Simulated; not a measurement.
# ZnGe, PBE: a self-consistent calculation at fixed positions

Program: an electronic-structure code (development build), plane waves with its own PAW datasets. The cell is a known structure type with other elements put in, then strained and with its atoms displaced. It was generated, and needn't be a real material.

## Input

Lengths are in Å, energies in eV and positions fractional. Keys for the starting density, mixing and convergence are left out.

```yaml
crystal:
  lattice:
    - [3.079861, 0.01295, 0.091605]
    - [0.01295, 3.015989, -0.048905]
    - [0.091605, -0.048905, 2.998399]
  atoms:
    - { symbol: Zn, position: [0.970986, 0.992262, 0.976958] }
    - { symbol: Ge, position: [0.491621, 0.511627, 0.522029] }
kpoints:
  mp_grid: { grid: [6, 6, 6], shift: [0.5, 0.5, 0.5] }
magnetization:
  spin_polarized: false
scf:
  occupations: { method: fermi_dirac, width: 0.0302 }
  lower_state_search: "off"
hamiltonian:
  pseudopotentials: { kind: paw }
  xc: pbe
basis:
  ecutwfc: 420
```

## Result

- Free energy: -7612.9544 eV per cell, -3806.4772 eV per atom (its zero depends on the PAW datasets)
- Energy extrapolated to zero smearing: -7612.9536 eV per cell
- Valence electrons: 26
- k-points at the start of the run: 108
- Spin: not polarised

Electrons near each atom are the smooth valence density's integral over a sphere (radii in Å: Zn 1.40, Ge 1.40). The spheres may overlap, only waves up to 11 Å⁻¹ are summed, and the values aren't ionic charges.

| Atom | Electrons |
|---|---|
| Zn 1 | 11.68 |
| Ge 2 | 13.19 |

Long-wave Fourier components of the smooth valence density, as its integral over the cell times exp(-iG·r), in electrons:

| h k l | d, Å | Re | Im |
|---|---|---|---|
| 1 0 0 | 3.075 | -1.38 | 1.04 |
| 0 1 0 | 3.015 | -1.22 | 1.12 |
| 0 0 1 | 2.993 | -1.23 | 2.56 |
| 1 0 1 | 2.213 | 14.4 | 1.55 |
| 1 1 0 | 2.164 | 14.3 | 1.40 |
| 0 1 -1 | 2.160 | 14.4 | -0.15 |
| 1 -1 0 | 2.142 | 14.3 | 1.85 |
| 0 1 1 | 2.090 | 13.8 | -0.30 |
| 1 0 -1 | 2.083 | 13.9 | 1.66 |
| 1 -1 1 | 1.799 | -1.11 | 1.67 |
| 1 1 1 | 1.770 | -1.19 | 3.12 |
| 1 1 -1 | 1.738 | -0.84 | -0.28 |
| 1 -1 -1 | 1.690 | -0.62 | -1.70 |
| 2 0 0 | 1.538 | 10.3 | 2.37 |

This state isn't known to be the ground state.
